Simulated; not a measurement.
# GdCuGa3, PBE +U: a self-consistent calculation at fixed positions

Program: an electronic-structure code (development build), plane waves with its own PAW datasets. The cell is strained, with displaced atoms. It was generated, and needn't be a real material.

## Input

Lengths are in Å, energies in eV and positions fractional. Keys for the starting density, mixing and convergence are left out.

```yaml
crystal:
  lattice:
    - [-0.010328, 4.100676, -0.083748]
    - [3.98239, -0.010328, -0.101938]
    - [2.116364, 2.15225, -5.349676]
  atoms:
    - { symbol: Gd, position: [0.134438, 0.157875, 0.751181] }
    - { symbol: Cu, position: [0.505777, 0.523441, 0.979939] }
    - { symbol: Ga, position: [0.820564, 0.322453, 0.25323] }
    - { symbol: Ga, position: [0.352153, 0.85595, 0.277714] }
    - { symbol: Ga, position: [0.738215, 0.741191, 0.513379] }
kpoints:
  mp_grid: { grid: [5, 5, 4], shift: [0.5, 0.0, 0.0] }
magnetization:
  spin_polarized: true
scf:
  occupations: { method: cold, width: 0.0153 }
hamiltonian:
  pseudopotentials: { kind: paw }
  xc: pbe
  hubbard:
    projectors: all-electron-ortho-atomic
    sites:
      - { species: Cu, l: d, u_eff: 2.9 }
      - { species: Gd, l: f, u_eff: 6.6 }
basis:
  ecutwfc: 420
```

## Result

- Free energy: -27307.1903 eV per cell, -5461.4381 eV per atom (its zero depends on the PAW datasets)
- Energy extrapolated to zero smearing: -27307.1903 eV per cell
- Valence electrons: 76
- k-points at the start of the run: 51
- Spin: collinear
- Total spin moment of the cell: about 7.1 μB

Electrons near each atom are the smooth valence density's integral over a sphere (radii in Å: Gd 1.40, Cu 1.40, Ga 1.40). The spheres may overlap, only waves up to 11 Å⁻¹ are summed, and the values aren't ionic charges. The spin moments are the program's own, from other spheres that don't overlap.

| Atom | Electrons | Spin moment, μB |
|---|---|---|
| Gd 1 | 15.72 | 7.08 |
| Cu 2 | 18.75 | -0.01 |
| Ga 3 | 12.38 | -0.01 |
| Ga 4 | 12.33 | -0.01 |
| Ga 5 | 12.56 | -0.01 |

Long-wave Fourier components of the smooth valence density, as its integral over the cell times exp(-iG·r), in electrons:

| h k l | d, Å | Re | Im |
|---|---|---|---|
| 0 0 1 | 5.248 | 3.79 | -4.74 |
| 1 0 1 | 3.872 | -4.57 | -0.62 |
| 0 1 1 | 3.784 | -8.13 | -6.12 |
| 1 0 0 | 3.765 | -10.3 | 2.58 |
| 0 1 0 | 3.659 | -7.85 | 1.13 |
| 1 -1 0 | 2.864 | 15.1 | 2.90 |
| 1 1 1 | 2.845 | 16.7 | -9.27 |
| 1 0 2 | 2.716 | -15.7 | 9.88 |
| 0 1 2 | 2.696 | -21.0 | 18.0 |
| 0 0 2 | 2.624 | -3.84 | 5.36 |
| 1 0 -1 | 2.609 | -19.0 | -12.4 |
| 1 1 2 | 2.572 | 3.39 | 24.8 |
| 0 1 -1 | 2.564 | -19.0 | -9.03 |
| 1 -1 -1 | 2.522 | 8.37 | -25.9 |

This state isn't known to be the ground state.
